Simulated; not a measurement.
# LaEu, PBE: a self-consistent calculation at fixed positions

Program: an electronic-structure code (development build), plane waves with its own PAW datasets. The cell is a known structure type with other elements put in, then strained and with its atoms displaced. It was generated, and needn't be a real material.

## Input

Lengths are in Å, energies in eV and positions fractional. Keys for the starting density, mixing and convergence are left out.

```yaml
crystal:
  lattice:
    - [4.095217, 0.040207, -0.018381]
    - [0.040207, 4.116633, 0.024027]
    - [-0.018381, 0.024027, 4.085361]
  atoms:
    - { symbol: La, position: [0.04471, 0.056071, 0.002712] }
    - { symbol: Eu, position: [0.533274, 0.542156, 0.509885] }
kpoints:
  mp_grid: { grid: [5, 5, 5], shift: [0.0, 0.5, 0.5] }
magnetization:
  spin_polarized: true
scf:
  occupations: { method: fermi_dirac }
hamiltonian:
  pseudopotentials: { kind: paw }
  xc: pbe
basis:
  ecutwfc: 420
```

## Result

- Free energy: -15016.3826 eV per cell, -7508.1913 eV per atom (its zero depends on the PAW datasets)
- Energy extrapolated to zero smearing: -15016.3267 eV per cell
- Valence electrons: 28
- k-points at the start of the run: 63
- Spin: collinear
- Total spin moment of the cell: about 7.7 μB

Electrons near each atom are the smooth valence density's integral over a sphere (radii in Å: La 1.40, Eu 1.40). The spheres may overlap, only waves up to 11 Å⁻¹ are summed, and the values aren't ionic charges. The spin moments are the program's own, from other spheres that don't overlap.

| Atom | Electrons | Spin moment, μB |
|---|---|---|
| La 1 | 8.28 | 0.25 |
| Eu 2 | 14.87 | 6.93 |

Long-wave Fourier components of the smooth valence density, as its integral over the cell times exp(-iG·r), in electrons:

| h k l | d, Å | Re | Im |
|---|---|---|---|
| 0 1 0 | 4.116 | -5.98 | 1.07 |
| 1 0 0 | 4.095 | -6.01 | 0.83 |
| 0 0 1 | 4.085 | -6.00 | 0.65 |
| 1 1 0 | 2.932 | 11.5 | -6.56 |
| 0 1 1 | 2.917 | 12.4 | -4.38 |
| 1 0 -1 | 2.905 | 12.9 | -2.34 |
| 0 1 -1 | 2.882 | 12.6 | -3.09 |
| 1 0 1 | 2.879 | 12.5 | -3.57 |
| 1 -1 0 | 2.875 | 12.9 | 0.78 |
| 1 1 1 | 2.384 | -4.61 | 2.41 |
| 1 1 -1 | 2.380 | -4.99 | 1.64 |
| 1 -1 -1 | 2.367 | -5.12 | -0.68 |
| 1 -1 1 | 2.335 | -5.12 | 0.17 |
| 0 2 0 | 2.058 | 6.72 | -4.27 |

This state isn't known to be the ground state.
